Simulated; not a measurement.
# S4Nb2Sn2, PBE: a self-consistent calculation at fixed positions

Program: an electronic-structure code (development build), plane waves with its own PAW datasets. The cell is strained, with displaced atoms. It was generated, and needn't be a real material.

## Input

Lengths are in Å, energies in eV and positions fractional. Keys for the starting density, mixing and convergence are left out.

```yaml
crystal:
  lattice:
    - [3.376152, 0.03048, 0.080332]
    - [-1.661679, 2.855731, -0.056036]
    - [0.419787, -0.095758, 17.097166]
  atoms:
    - { symbol: S, position: [0.997722, 0.099092, 0.174136] }
    - { symbol: S, position: [0.067655, 0.112639, 0.659642] }
    - { symbol: S, position: [0.064608, 0.048116, 0.345858] }
    - { symbol: S, position: [0.947872, 0.984142, 0.836249] }
    - { symbol: Nb, position: [0.3574, 0.642984, 0.252409] }
    - { symbol: Nb, position: [0.772748, 0.373015, 0.755655] }
    - { symbol: Sn, position: [0.936426, 0.929013, 0.998334] }
    - { symbol: Sn, position: [0.040393, 0.035548, 0.508215] }
kpoints:
  mp_grid: { grid: [6, 6, 1], shift: [0.0, 0.0, 0.5] }
magnetization:
  spin_polarized: false
scf:
  occupations: { method: fermi_dirac }
  lower_state_search: "off"
hamiltonian:
  pseudopotentials: { kind: paw }
  xc: pbe
basis:
  ecutwfc: 420
```

## Result

- Free energy: -24764.9693 eV per cell, -3095.6212 eV per atom (its zero depends on the PAW datasets)
- Energy extrapolated to zero smearing: -24764.9140 eV per cell
- Valence electrons: 78
- k-points at the start of the run: 20
- Spin: not polarised

Electrons near each atom are the smooth valence density's integral over a sphere (radii in Å: S 1.32, Nb 1.40, Sn 1.40). The spheres may overlap, only waves up to 11 Å⁻¹ are summed, and the values aren't ionic charges.

| Atom | Electrons |
|---|---|
| S 1 | 5.83 |
| S 2 | 5.55 |
| S 3 | 5.49 |
| S 4 | 5.76 |
| Nb 5 | 11.89 |
| Nb 6 | 11.83 |
| Sn 7 | 12.08 |
| Sn 8 | 12.13 |

Long-wave Fourier components of the smooth valence density, as the integral over the cell of the density times exp(-iG·r), in electrons:

| h k l | d, Å | Re | Im |
|---|---|---|---|
| 0 0 1 | 17.081 | -0.49 | 0.77 |
| 0 0 2 | 8.541 | -7.88 | 0.66 |
| 0 0 3 | 5.694 | -0.60 | 2.65 |
| 0 0 4 | 4.270 | 29.5 | -2.70 |
| 0 0 5 | 3.416 | 3.25 | 2.19 |
| 1 0 0 | 2.932 | 21.3 | 1.27 |
| 1 0 1 | 2.907 | -12.6 | 12.2 |
| 1 -1 0 | 2.885 | 18.1 | 4.46 |
| 1 0 -1 | 2.873 | 11.6 | 1.51 |
| 0 1 0 | 2.870 | 14.6 | -1.48 |
| 1 -1 1 | 2.867 | 9.46 | -2.66 |
| 0 0 6 | 2.847 | 11.9 | -1.37 |
| 0 1 -1 | 2.836 | -9.63 | 5.51 |
| 0 1 1 | 2.825 | 7.98 | 5.41 |

This state isn't known to be the ground state.
